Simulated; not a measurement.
# Ba2Ru2F2, a composed functional +U: a self-consistent calculation at fixed positions

Program: an electronic-structure code (development build), plane waves with its own PAW datasets. The cell is a known structure type with other elements put in, at an estimated volume. It was generated, and needn't be a real material.

## Input

Lengths are in Å, energies in eV and positions fractional. Keys for the starting density, mixing and convergence are left out.

```yaml
crystal:
  lattice:
    - [4.13271, 0.0, 0.0]
    - [0.0, 4.13271, 0.0]
    - [0.0, 0.0, 6.821539]
  atoms:
    - { symbol: Ba, position: [0.25, 0.25, 0.1911] }
    - { symbol: Ba, position: [0.75, 0.75, 0.8089] }
    - { symbol: Ru, position: [0.25, 0.25, 0.6497] }
    - { symbol: Ru, position: [0.75, 0.75, 0.3503] }
    - { symbol: F, position: [0.75, 0.25, 0.0] }
    - { symbol: F, position: [0.25, 0.75, 0.0] }
kpoints:
  mp_grid: { grid: [4, 4, 3], shift: [0.5, 0.5, 0.5] }
magnetization:
  spin_polarized: false
scf:
  occupations: { method: fermi_dirac }
  lower_state_search: "off"
hamiltonian:
  pseudopotentials: { kind: paw }
  xc:
    exchange: { pbe: { weight: 1.0, kappa: 0.852, mu: 0.1343 } }
    correlation: { pbe: { weight: 1.0, beta: 0.0604 } }
  hubbard: { projectors: atomic, sites: [{ species: Ru, l: d, u_eff: 2.57 }] }
basis:
  ecutwfc: 420
```

## Result

- Free energy: -24965.2321 eV per cell, -4160.8720 eV per atom (its zero depends on the PAW datasets)
- Energy extrapolated to zero smearing: -24965.1050 eV per cell
- Valence electrons: 66
- k-points at the start of the run: 6
- Spin: not polarised

Electrons near each atom are the smooth valence density's integral over a sphere (radii in Å: Ba 1.40, Ru 1.40, F 0.96). The spheres may overlap, only waves up to 11 Å⁻¹ are summed, and the values aren't ionic charges.

| Atom | Electrons |
|---|---|
| Ba 1 | 7.55 |
| Ba 2 | 7.55 |
| Ru 3 | 14.87 |
| Ru 4 | 14.87 |
| F 5 | 6.74 |
| F 6 | 6.74 |

Eigenvalues of the Hubbard occupation matrices (for one spin):

- Ru 3 4d: 0.72 0.72 0.83 0.92 0.96
- Ru 4 4d: 0.72 0.72 0.83 0.92 0.96

Long-wave Fourier components of the smooth valence density, as its integral over the cell times exp(-iG·r), in electrons:

| h k l | d, Å | Re | Im |
|---|---|---|---|
| 0 0 1 | 6.822 | 1.92 | 0.00 |
| 0 1 1 | 3.535 | 9.48 | 0.00 |
| 0 1 -1 | 3.535 | -9.48 | 0.00 |
| 1 0 1 | 3.535 | 9.48 | 0.00 |
| 1 0 -1 | 3.535 | -9.48 | 0.00 |
| 0 0 2 | 3.411 | -1.11 | 0.00 |
| 1 1 0 | 2.922 | -14.7 | 0.00 |
| 1 -1 0 | 2.922 | 14.7 | 0.00 |
| 1 1 1 | 2.686 | 18.5 | 0.00 |
| 1 1 -1 | 2.686 | 18.5 | 0.00 |
| 1 -1 1 | 2.686 | -18.5 | 0.00 |
| 1 -1 -1 | 2.686 | -18.5 | 0.00 |
| 0 1 2 | 2.631 | -19.8 | 0.00 |
| 0 1 -2 | 2.631 | 19.8 | 0.00 |

This state isn't known to be the ground state.
